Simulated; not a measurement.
# O6Li4Si2, PBE: a self-consistent calculation at fixed positions

Program: an electronic-structure code (development build), plane waves with its own PAW datasets. The cell is strained, with displaced atoms. It was generated, and needn't be a real material.

## Input

Lengths are in Å, energies in eV and positions fractional. Keys for the starting density, mixing and convergence are left out.

```yaml
crystal:
  lattice:
    - [-0.134172, 5.518318, -0.192367]
    - [4.935424, -2.875549, 0.152765]
    - [-0.056521, 0.166695, -4.58601]
  atoms:
    - { symbol: O, position: [0.441617, 0.256716, 0.548544] }
    - { symbol: O, position: [0.546825, 0.709632, 0.062037] }
    - { symbol: O, position: [0.176339, 0.708883, 0.55027] }
    - { symbol: O, position: [0.825343, 0.266094, 0.038435] }
    - { symbol: O, position: [0.070951, 0.009888, 0.148393] }
    - { symbol: O, position: [0.863395, 0.981833, 0.626954] }
    - { symbol: Li, position: [0.501831, 0.333372, 0.990768] }
    - { symbol: Li, position: [0.517618, 0.679756, 0.500075] }
    - { symbol: Li, position: [0.152106, 0.663479, 0.981935] }
    - { symbol: Li, position: [0.827177, 0.325771, 0.492005] }
    - { symbol: Si, position: [0.171343, 0.990117, 0.461524] }
    - { symbol: Si, position: [0.839491, 0.999855, 0.996441] }
kpoints:
  mp_grid: { grid: [4, 4, 4], shift: [0.5, 0.5, 0.5] }
magnetization:
  spin_polarized: false
scf:
  occupations: { method: fermi_dirac }
  lower_state_search: "off"
hamiltonian:
  pseudopotentials: { kind: paw }
  xc: pbe
basis:
  ecutwfc: 420
```

## Result

- Free energy: -5508.2889 eV per cell, -459.0241 eV per atom (its zero depends on the PAW datasets)
- Energy extrapolated to zero smearing: -5508.2889 eV per cell
- Valence electrons: 56
- k-points at the start of the run: 32
- Spin: not polarised

Electrons near each atom are the smooth valence density's integral over a sphere (radii in Å: O 0.95, Li 1.40, Si 1.40). The spheres may overlap, only waves up to 11 Å⁻¹ are summed, and the values aren't ionic charges.

| Atom | Electrons |
|---|---|
| O 1 | 5.89 |
| O 2 | 5.83 |
| O 3 | 5.76 |
| O 4 | 5.88 |
| O 5 | 6.14 |
| O 6 | 5.90 |
| Li 7 | 3.11 |
| Li 8 | 3.47 |
| Li 9 | 3.08 |
| Li 10 | 3.23 |
| Si 11 | 7.06 |
| Si 12 | 8.23 |

Long-wave Fourier components of the smooth valence density, as the integral over the cell of the density times exp(-iG·r), in electrons:

| h k l | d, Å | Re | Im |
|---|---|---|---|
| 1 -1 0 | 4.889 | 3.38 | 2.01 |
| 0 1 0 | 4.863 | 7.23 | 0.11 |
| 1 0 0 | 4.696 | 2.86 | 1.83 |
| 0 0 1 | 4.577 | -0.58 | -0.65 |
| 1 -1 1 | 3.470 | 0.69 | 4.28 |
| 0 1 -1 | 3.369 | -0.78 | -0.23 |
| 1 0 1 | 3.362 | 0.00 | 5.37 |
| 0 1 1 | 3.298 | -1.12 | -1.47 |
| 1 -1 -1 | 3.225 | 1.09 | 7.79 |
| 1 0 -1 | 3.199 | 1.55 | 6.65 |
| 1 -2 0 | 2.853 | 18.3 | 0.00 |
| 2 -1 0 | 2.752 | -14.1 | 1.88 |
| 1 1 0 | 2.738 | 15.4 | 1.71 |
| 1 -2 1 | 2.483 | -8.89 | -7.79 |

This state isn't known to be the ground state.
